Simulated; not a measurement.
# Co4P4, r2SCAN: a self-consistent calculation at fixed positions

Program: an electronic-structure code (development build), plane waves with its own PAW datasets. The cell is strained, with displaced atoms. It was generated, and needn't be a real material.

## Input

Lengths are in Å, energies in eV and positions fractional. Keys for the starting density, mixing and convergence are left out.

```yaml
crystal:
  lattice:
    - [5.660934, -0.013929, -0.041831]
    - [-0.012628, 4.917525, -0.105382]
    - [-0.024513, -0.068116, 3.130966]
  atoms:
    - { symbol: Co, position: [0.200371, 0.009471, 0.244573] }
    - { symbol: Co, position: [0.799132, 0.993185, 0.759385] }
    - { symbol: Co, position: [0.711462, 0.4945, 0.75821] }
    - { symbol: Co, position: [0.304673, 0.502395, 0.2487] }
    - { symbol: P, position: [0.581747, 0.180964, 0.267508] }
    - { symbol: P, position: [0.44013, 0.796008, 0.751118] }
    - { symbol: P, position: [0.057977, 0.300564, 0.751588] }
    - { symbol: P, position: [0.922945, 0.682487, 0.240326] }
kpoints:
  mp_grid: { grid: [3, 4, 6], shift: [0.5, 0.5, 0.0] }
magnetization:
  spin_polarized: false
scf:
  occupations: { method: fermi_dirac }
  lower_state_search: "off"
hamiltonian:
  pseudopotentials: { kind: paw }
  xc: r2scan
basis:
  ecutwfc: 500
```

## Result

- Free energy: -23566.3020 eV per cell, -2945.7877 eV per atom (its zero depends on the PAW datasets)
- Energy extrapolated to zero smearing: -23566.2234 eV per cell
- Valence electrons: 88
- k-points at the start of the run: 36
- Spin: not polarised

Electrons near each atom are the smooth valence density's integral over a sphere (radii in Å: Co 1.39, P 1.39). The spheres may overlap, only waves up to 11 Å⁻¹ are summed, and the values aren't ionic charges.

| Atom | Electrons |
|---|---|
| Co 1 | 17.53 |
| Co 2 | 17.90 |
| Co 3 | 17.95 |
| Co 4 | 17.55 |
| P 5 | 5.29 |
| P 6 | 5.31 |
| P 7 | 5.42 |
| P 8 | 5.36 |

Long-wave Fourier components of the smooth valence density, as its integral over the cell times exp(-iG·r), in electrons:

| h k l | d, Å | Re | Im |
|---|---|---|---|
| 1 0 0 | 5.660 | 0.60 | 1.33 |
| 0 1 0 | 4.914 | -0.09 | -0.51 |
| 1 -1 0 | 3.721 | 13.8 | 0.17 |
| 1 1 0 | 3.701 | 12.6 | -0.82 |
| 0 0 1 | 3.128 | 1.93 | 0.03 |
| 2 0 0 | 2.830 | -36.6 | 2.01 |
| 1 0 -1 | 2.756 | 44.1 | -0.37 |
| 1 0 1 | 2.720 | -43.1 | 1.88 |
| 0 1 -1 | 2.692 | 0.92 | 0.22 |
| 0 1 1 | 2.589 | -0.31 | 0.15 |
| 2 -1 0 | 2.458 | 4.08 | -2.67 |
| 0 2 0 | 2.457 | 41.9 | -0.40 |
| 2 1 0 | 2.447 | -3.36 | -1.87 |
| 1 1 -1 | 2.441 | -2.56 | 0.27 |

This state isn't known to be the ground state.
